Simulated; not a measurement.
# Mn2N6C6Na2, PBE: a self-consistent calculation at fixed positions

Program: an electronic-structure code (development build), plane waves with its own PAW datasets. The cell is strained, with displaced atoms. It was generated, and needn't be a real material.

## Input

Lengths are in Å, energies in eV and positions fractional. Keys for the starting density, mixing and convergence are left out.

```yaml
crystal:
  lattice:
    - [6.462878, -0.046033, -0.04312]
    - [-3.271304, 5.894219, -0.001025]
    - [-3.286563, 1.954782, 6.437878]
  atoms:
    - { symbol: Mn, position: [0.005577, 0.007915, 0.008066] }
    - { symbol: Mn, position: [0.492638, 0.485252, 0.499389] }
    - { symbol: "N", position: [0.427759, 0.268148, 0.304958] }
    - { symbol: "N", position: [0.718027, 0.848634, 0.303816] }
    - { symbol: "N", position: [0.139566, 0.562594, 0.308935] }
    - { symbol: "N", position: [0.573722, 0.738896, 0.687169] }
    - { symbol: "N", position: [0.282158, 0.151368, 0.696448] }
    - { symbol: "N", position: [0.865618, 0.438229, 0.698206] }
    - { symbol: C, position: [0.293357, 0.179423, 0.174507] }
    - { symbol: C, position: [0.816339, 0.92841, 0.18463] }
    - { symbol: C, position: [0.073117, 0.713145, 0.173205] }
    - { symbol: C, position: [0.711614, 0.816603, 0.82019] }
    - { symbol: C, position: [0.178451, 0.071005, 0.816774] }
    - { symbol: C, position: [0.913655, 0.280328, 0.820534] }
    - { symbol: Na, position: [0.196318, 0.802856, 0.589493] }
    - { symbol: Na, position: [0.824849, 0.200856, 0.422009] }
kpoints:
  mp_grid: { grid: [4, 3, 3], shift: [0.5, 0.0, 0.5] }
magnetization:
  spin_polarized: false
scf:
  occupations: { method: fermi_dirac }
  lower_state_search: "off"
hamiltonian:
  pseudopotentials: { kind: paw }
  xc: pbe
basis:
  ecutwfc: 420
```

## Result

- Free energy: -14576.6848 eV per cell, -911.0428 eV per atom (its zero depends on the PAW datasets)
- Energy extrapolated to zero smearing: -14576.4998 eV per cell
- Valence electrons: 102
- k-points at the start of the run: 18
- Spin: not polarised

Electrons near each atom are the smooth valence density's integral over a sphere (radii in Å: Mn 1.40, N 1.02, C 1.06, Na 1.40). The spheres may overlap, only waves up to 11 Å⁻¹ are summed, and the values aren't ionic charges.

| Atom | Electrons |
|---|---|
| Mn 1 | 16.00 |
| Mn 2 | 13.94 |
| N 3 | 5.39 |
| N 4 | 5.47 |
| N 5 | 5.33 |
| N 6 | 5.43 |
| N 7 | 5.40 |
| N 8 | 5.43 |
| C 9 | 4.77 |
| C 10 | 4.86 |
| C 11 | 4.57 |
| C 12 | 4.75 |
| C 13 | 4.70 |
| C 14 | 4.76 |
| Na 15 | 8.23 |
| Na 16 | 8.23 |

Long-wave Fourier components of the smooth valence density, as its integral over the cell times exp(-iG·r), in electrons:

| h k l | d, Å | Re | Im |
|---|---|---|---|
| 0 0 1 | 6.423 | -14.3 | -0.18 |
| 0 1 0 | 5.628 | 8.80 | -1.89 |
| 1 -1 -1 | 5.473 | 8.17 | 1.11 |
| 1 0 0 | 5.380 | 9.33 | -1.21 |
| 0 1 1 | 4.996 | 23.1 | 0.34 |
| 1 0 -1 | 4.893 | 22.4 | 0.81 |
| 1 -1 0 | 4.886 | 22.5 | 0.29 |
| 0 1 -1 | 3.739 | 25.9 | 0.72 |
| 1 -1 -2 | 3.692 | 25.7 | 1.02 |
| 1 0 1 | 3.632 | 24.3 | -0.29 |
| 1 -2 -1 | 3.369 | 22.0 | -0.40 |
| 1 1 0 | 3.327 | 20.3 | -0.31 |
| 2 -1 -1 | 3.231 | 21.8 | -1.03 |
| 0 0 2 | 3.212 | 3.00 | -1.69 |

This state isn't known to be the ground state.
